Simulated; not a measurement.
# H4O4Pb4I4, PBE: a self-consistent calculation at fixed positions

Program: an electronic-structure code (development build), plane waves with its own PAW datasets. The cell is a known structure type with other elements put in, at an estimated volume. It was generated, and needn't be a real material.

## Input

Lengths are in Å, energies in eV and positions fractional. Keys for the starting density, mixing and convergence are left out.

```yaml
crystal:
  lattice:
    - [7.661668, 0.0, 0.0]
    - [0.0, 4.237995, 0.0]
    - [0.0, 0.0, 10.388582]
  atoms:
    - { symbol: H, position: [0.2985, 0.25, 0.3863] }
    - { symbol: H, position: [0.2015, 0.75, 0.8863] }
    - { symbol: H, position: [0.7985, 0.25, 0.1137] }
    - { symbol: H, position: [0.7015, 0.75, 0.6137] }
    - { symbol: O, position: [0.379, 0.25, 0.4617] }
    - { symbol: O, position: [0.121, 0.75, 0.9617] }
    - { symbol: O, position: [0.879, 0.25, 0.0383] }
    - { symbol: O, position: [0.621, 0.75, 0.5383] }
    - { symbol: Pb, position: [0.1941, 0.25, 0.0832] }
    - { symbol: Pb, position: [0.3059, 0.75, 0.5832] }
    - { symbol: Pb, position: [0.6941, 0.25, 0.4168] }
    - { symbol: Pb, position: [0.8059, 0.75, 0.9168] }
    - { symbol: I, position: [0.0536, 0.75, 0.32] }
    - { symbol: I, position: [0.4464, 0.25, 0.82] }
    - { symbol: I, position: [0.5536, 0.75, 0.18] }
    - { symbol: I, position: [0.9464, 0.25, 0.68] }
kpoints:
  mp_grid: { grid: [3, 4, 2], shift: [0.5, 0.0, 0.5] }
magnetization:
  spin_polarized: false
scf:
  occupations: { method: methfessel_paxton, width: 0.1886 }
  lower_state_search: "off"
hamiltonian:
  pseudopotentials: { kind: paw }
  xc: pbe
total_charge: -1
basis:
  ecutwfc: 420
```

## Result

- Free energy: -80006.2732 eV per cell, -5000.3921 eV per atom (its zero depends on the PAW datasets)
- Energy extrapolated to zero smearing: -80006.2721 eV per cell
- Valence electrons: 153
- k-points at the start of the run: 6
- Spin: not polarised

Electrons near each atom are the smooth valence density's integral over a sphere (radii in Å: H 0.66, O 0.95, Pb 1.40, I 1.40). The spheres may overlap, only waves up to 11 Å⁻¹ are summed, and the values aren't ionic charges.

| Atom | Electrons |
|---|---|
| H 1 | 0.98 |
| H 2 | 0.98 |
| H 3 | 0.98 |
| H 4 | 0.98 |
| O 5 | 5.77 |
| O 6 | 5.77 |
| O 7 | 5.77 |
| O 8 | 5.77 |
| Pb 9 | 11.85 |
| Pb 10 | 11.85 |
| Pb 11 | 11.85 |
| Pb 12 | 11.85 |
| I 13 | 15.14 |
| I 14 | 15.14 |
| I 15 | 15.14 |
| I 16 | 15.14 |

Long-wave Fourier components of the smooth valence density, as its integral over the cell times exp(-iG·r), in electrons:

| h k l | d, Å | Re | Im |
|---|---|---|---|
| 1 0 1 | 6.166 | 6.75 | 0.00 |
| 1 0 -1 | 6.166 | 6.75 | 0.00 |
| 0 0 2 | 5.194 | 6.04 | 0.00 |
| 1 0 2 | 4.299 | -9.65 | 0.00 |
| 1 0 -2 | 4.299 | 9.65 | 0.00 |
| 0 1 1 | 3.924 | 19.3 | 0.00 |
| 0 1 -1 | 3.924 | -19.3 | 0.00 |
| 2 0 0 | 3.831 | 8.78 | 0.00 |
| 2 0 1 | 3.594 | -31.9 | 0.00 |
| 2 0 -1 | 3.594 | 31.9 | 0.00 |
| 1 1 1 | 3.493 | -19.4 | 0.00 |
| 1 1 -1 | 3.493 | -19.4 | 0.00 |
| 1 -1 1 | 3.493 | 19.4 | 0.00 |
| 1 -1 -1 | 3.493 | 19.4 | 0.00 |

This state isn't known to be the ground state.
